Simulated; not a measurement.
# Cd18Pd6, r2SCAN: a self-consistent calculation at fixed positions

Program: an electronic-structure code (development build), plane waves with its own PAW datasets. The cell is a slab in vacuum. It was generated, and needn't be a real material.

## Input

Lengths are in Å, energies in eV and positions fractional. Keys for the starting density, mixing and convergence are left out.

```yaml
crystal:
  lattice:
    - [4.316836, 0.0, 0.0]
    - [-0.19661, -6.142455, 0.0]
    - [0.0, 0.0, 30.19521]
  atoms:
    - { symbol: Cd, position: [0.466947, 0.89566, 0.084787] }
    - { symbol: Cd, position: [0.467594, 0.372395, 0.179394] }
    - { symbol: Cd, position: [0.547076, 0.835264, 0.286315] }
    - { symbol: Cd, position: [0.560652, 0.367934, 0.389167] }
    - { symbol: Cd, position: [0.534453, 0.885761, 0.487841] }
    - { symbol: Cd, position: [0.482128, 0.407715, 0.592073] }
    - { symbol: Cd, position: [0.450242, 0.367349, 0.076129] }
    - { symbol: Cd, position: [0.488235, 0.890281, 0.184036] }
    - { symbol: Cd, position: [0.513773, 0.384212, 0.283956] }
    - { symbol: Cd, position: [0.526462, 0.945644, 0.397186] }
    - { symbol: Cd, position: [0.578319, 0.392968, 0.48898] }
    - { symbol: Cd, position: [0.572272, 0.933829, 0.592455] }
    - { symbol: Cd, position: [0.013043, 0.625729, 0.031106] }
    - { symbol: Cd, position: [0.91167, 0.133429, 0.133565] }
    - { symbol: Cd, position: [0.999632, 0.613164, 0.228156] }
    - { symbol: Cd, position: [0.026788, 0.186564, 0.33825] }
    - { symbol: Cd, position: [0.986208, 0.682418, 0.431533] }
    - { symbol: Cd, position: [0.034946, 0.145735, 0.539551] }
    - { symbol: Pd, position: [0.045256, 0.126603, 0.028764] }
    - { symbol: Pd, position: [0.996787, 0.649302, 0.134391] }
    - { symbol: Pd, position: [0.056113, 0.158075, 0.233147] }
    - { symbol: Pd, position: [0.051851, 0.674584, 0.334192] }
    - { symbol: Pd, position: [0.027494, 0.132966, 0.437245] }
    - { symbol: Pd, position: [0.977333, 0.649536, 0.539271] }
kpoints:
  mp_grid: { grid: [4, 3, 1], shift: [0.5, 0.0, 0.0] }
magnetization:
  spin_polarized: false
scf:
  occupations: { method: fermi_dirac }
  lower_state_search: "off"
hamiltonian:
  pseudopotentials: { kind: paw }
  xc: r2scan
basis:
  ecutwfc: 500
```

## Result

- Free energy: -190741.4614 eV per cell, -7947.5609 eV per atom (its zero depends on the PAW datasets)
- Energy extrapolated to zero smearing: -190741.3019 eV per cell
- Valence electrons: 468
- k-points at the start of the run: 6
- Spin: not polarised

Electrons near each atom are the smooth valence density's integral over a sphere (radii in Å: Cd 1.40, Pd 1.40). The spheres may overlap, only waves up to 11 Å⁻¹ are summed, and the values aren't ionic charges.

| Atom | Electrons |
|---|---|
| Cd 1 | 18.72 |
| Cd 2 | 18.77 |
| Cd 3 | 18.73 |
| Cd 4 | 18.80 |
| Cd 5 | 18.76 |
| Cd 6 | 18.62 |
| Cd 7 | 18.73 |
| Cd 8 | 18.75 |
| Cd 9 | 18.74 |
| Cd 10 | 18.88 |
| Cd 11 | 18.73 |
| Cd 12 | 18.64 |
| Cd 13 | 18.62 |
| Cd 14 | 18.76 |
| Cd 15 | 18.75 |
| Cd 16 | 18.73 |
| Cd 17 | 18.76 |
| Cd 18 | 18.72 |
| Pd 19 | 17.08 |
| Pd 20 | 17.16 |
| Pd 21 | 17.17 |
| Pd 22 | 17.15 |
| Pd 23 | 17.27 |
| Pd 24 | 17.13 |

Long-wave Fourier components of the smooth valence density, as its integral over the cell times exp(-iG·r), in electrons:

| h k l | d, Å | Re | Im |
|---|---|---|---|
| 0 0 1 | 30.195 | -85.4 | -211 |
| 0 0 2 | 15.098 | 58.0 | -55.4 |
| 0 0 3 | 10.065 | -40.1 | -20.7 |
| 0 0 4 | 7.549 | -1.75 | -48.9 |
| 0 1 0 | 6.143 | 5.76 | -9.45 |
| 0 0 5 | 6.039 | 18.9 | -5.95 |
| 0 1 1 | 6.019 | -9.83 | 4.92 |
| 0 1 -1 | 6.019 | -4.87 | -0.03 |
| 0 1 2 | 5.690 | 10.9 | -1.80 |
| 0 1 -2 | 5.690 | 13.9 | -1.59 |
| 0 1 3 | 5.243 | -8.52 | -18.7 |
| 0 1 -3 | 5.243 | -6.40 | 11.0 |
| 0 0 6 | 5.032 | -25.8 | -25.8 |
| 0 1 4 | 4.764 | -19.4 | 17.3 |

This state isn't known to be the ground state.
